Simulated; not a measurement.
# O8Cd2Mo2Pd, a composed functional: a self-consistent calculation at fixed positions

Program: an electronic-structure code (development build), plane waves with its own PAW datasets. The cell is a crystal's, with a point defect. It was generated, and needn't be a real material.

## Input

Lengths are in Å, energies in eV and positions fractional. Keys for the starting density, mixing and convergence are left out.

```yaml
crystal:
  lattice:
    - [-0.114711, 5.358477, -0.171648]
    - [5.137386, -0.114711, 0.03154]
    - [2.477205, 2.807642, -5.845374]
  atoms:
    - { symbol: O, position: [0.242521, 0.343577, 0.80951] }
    - { symbol: O, position: [0.096759, 0.211363, 0.312417] }
    - { symbol: O, position: [0.961868, 0.880172, 0.803939] }
    - { symbol: O, position: [0.608136, 0.480038, 0.293275] }
    - { symbol: O, position: [0.512945, 0.873508, 0.698531] }
    - { symbol: O, position: [0.66311, 0.08692, 0.181949] }
    - { symbol: O, position: [0.780316, 0.39878, 0.712039] }
    - { symbol: O, position: [0.139768, 0.751, 0.198054] }
    - { symbol: Cd, position: [0.475107, 0.493543, 0.015771] }
    - { symbol: Cd, position: [0.23675, 0.774311, 0.461454] }
    - { symbol: Mo, position: [0.977161, 0.980997, 0.003816] }
    - { symbol: Mo, position: [0.733575, 0.237171, 0.513006] }
    - { symbol: Pd, position: [0.963589, 0.470656, 0.038729] }
kpoints:
  mp_grid: { grid: [4, 4, 3], shift: [0.5, 0.5, 0.0] }
magnetization:
  spin_polarized: false
scf:
  occupations: { method: fermi_dirac }
  lower_state_search: "off"
hamiltonian:
  pseudopotentials: { kind: paw }
  xc: { exchange: r2scan, correlation: pbesol }
basis:
  ecutwfc: 500
```

## Result

- Free energy: -38052.3186 eV per cell, -2927.1014 eV per atom (its zero depends on the PAW datasets)
- Energy extrapolated to zero smearing: -38052.2492 eV per cell
- Valence electrons: 134
- k-points at the start of the run: 24
- Spin: not polarised

Electrons near each atom are the smooth valence density's integral over a sphere (radii in Å: O 0.95, Cd 1.40, Mo 1.40, Pd 1.40). The spheres may overlap, only waves up to 11 Å⁻¹ are summed, and the values aren't ionic charges.

| Atom | Electrons |
|---|---|
| O 1 | 5.73 |
| O 2 | 5.75 |
| O 3 | 5.91 |
| O 4 | 5.73 |
| O 5 | 5.69 |
| O 6 | 5.79 |
| O 7 | 5.66 |
| O 8 | 5.71 |
| Cd 9 | 18.73 |
| Cd 10 | 18.53 |
| Mo 11 | 13.92 |
| Mo 12 | 13.12 |
| Pd 13 | 17.98 |

Long-wave Fourier components of the smooth valence density, as its integral over the cell times exp(-iG·r), in electrons:

| h k l | d, Å | Re | Im |
|---|---|---|---|
| 0 0 1 | 5.766 | 17.0 | -8.85 |
| 1 0 1 | 4.973 | 5.23 | 3.50 |
| 1 0 0 | 4.737 | 10.7 | -1.58 |
| 0 1 0 | 4.707 | -16.5 | 0.42 |
| 0 1 1 | 4.673 | -19.3 | -1.49 |
| 1 -1 0 | 3.785 | -12.7 | -2.64 |
| 1 1 1 | 3.626 | -10.3 | -1.13 |
| 1 -1 1 | 3.244 | 27.9 | 10.1 |
| 1 0 2 | 3.220 | 18.7 | -1.61 |
| 1 1 2 | 3.121 | 28.5 | 8.20 |
| 0 1 -1 | 3.092 | -18.6 | -9.18 |
| 1 -1 -1 | 3.091 | 32.3 | -1.85 |
| 0 1 2 | 3.062 | -16.0 | 8.90 |
| 1 0 -1 | 3.031 | 11.6 | 7.16 |

This state isn't known to be the ground state.
